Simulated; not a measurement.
# Ca6Cu2Ga7, a composed functional: a self-consistent calculation at fixed positions

Program: an electronic-structure code (development build), plane waves with its own PAW datasets. The cell is a known structure type with other elements put in, at an estimated volume. It was generated, and needn't be a real material.

## Input

Lengths are in Å, energies in eV and positions fractional. Keys for the starting density, mixing and convergence are left out.

```yaml
crystal:
  lattice:
    - [0.0, 4.268822, 0.0]
    - [6.667463, -2.134411, 0.0]
    - [0.803238, 0.0, -11.547679]
  atoms:
    - { symbol: Ca, position: [0.63732, 0.27464, 0.99687] }
    - { symbol: Ca, position: [0.36268, 0.72536, 0.00313] }
    - { symbol: Ca, position: [0.46213, 0.92426, 0.70062] }
    - { symbol: Ca, position: [0.53787, 0.07574, 0.29938] }
    - { symbol: Ca, position: [0.19481, 0.38962, 0.70687] }
    - { symbol: Ca, position: [0.80519, 0.61038, 0.29313] }
    - { symbol: Cu, position: [0.83052, 0.66104, 0.61118] }
    - { symbol: Cu, position: [0.16948, 0.33896, 0.38882] }
    - { symbol: Ga, position: [0.81799, 0.63598, 0.82444] }
    - { symbol: Ga, position: [0.18201, 0.36402, 0.17556] }
    - { symbol: Ga, position: [0.01039, 0.02078, 0.88194] }
    - { symbol: Ga, position: [0.98961, 0.97922, 0.11806] }
    - { symbol: Ga, position: [0.65953, 0.31906, 0.51844] }
    - { symbol: Ga, position: [0.34047, 0.68094, 0.48156] }
    - { symbol: Ga, position: [0.0, 0.0, 0.5] }
kpoints:
  mp_grid: { grid: [5, 3, 2], shift: [0.5, 0.0, 0.5] }
magnetization:
  spin_polarized: false
scf:
  occupations: { method: methfessel_paxton, width: 0.0616 }
  lower_state_search: "off"
hamiltonian:
  pseudopotentials: { kind: paw }
  xc: { exchange: pbe, correlation: lda }
basis:
  ecutwfc: 420
```

## Result

- Free energy: -51070.4658 eV per cell, -3404.6977 eV per atom (its zero depends on the PAW datasets)
- Energy extrapolated to zero smearing: -51070.4651 eV per cell
- Valence electrons: 189
- k-points at the start of the run: 15
- Spin: not polarised

Electrons near each atom are the smooth valence density's integral over a sphere (radii in Å: Ca 1.40, Cu 1.40, Ga 1.40). The spheres may overlap, only waves up to 11 Å⁻¹ are summed, and the values aren't ionic charges.

| Atom | Electrons |
|---|---|
| Ca 1 | 8.50 |
| Ca 2 | 8.50 |
| Ca 3 | 8.54 |
| Ca 4 | 8.54 |
| Ca 5 | 8.50 |
| Ca 6 | 8.50 |
| Cu 7 | 18.71 |
| Cu 8 | 18.71 |
| Ga 9 | 12.15 |
| Ga 10 | 12.15 |
| Ga 11 | 12.08 |
| Ga 12 | 12.08 |
| Ga 13 | 12.10 |
| Ga 14 | 12.10 |
| Ga 15 | 11.99 |

Long-wave Fourier components of the smooth valence density, as its integral over the cell times exp(-iG·r), in electrons:

| h k l | d, Å | Re | Im |
|---|---|---|---|
| 0 0 1 | 11.548 | -28.1 | 0.00 |
| 0 1 0 | 6.651 | -9.68 | 0.00 |
| 0 1 1 | 5.945 | -8.22 | 0.00 |
| 0 0 2 | 5.774 | 17.4 | 0.00 |
| 0 1 -1 | 5.598 | 45.9 | 0.00 |
| 0 1 2 | 4.518 | 18.9 | 0.00 |
| 0 1 -2 | 4.218 | -6.57 | 0.00 |
| 1 0 0 | 4.065 | 26.9 | 0.00 |
| 1 -1 0 | 4.065 | 26.9 | 0.00 |
| 1 0 1 | 3.860 | -19.0 | 0.00 |
| 1 -1 -1 | 3.860 | -19.0 | 0.00 |
| 0 0 3 | 3.849 | -12.4 | 0.00 |
| 1 0 -1 | 3.809 | 22.8 | 0.00 |
| 1 -1 1 | 3.809 | 22.7 | 0.00 |

This state isn't known to be the ground state.
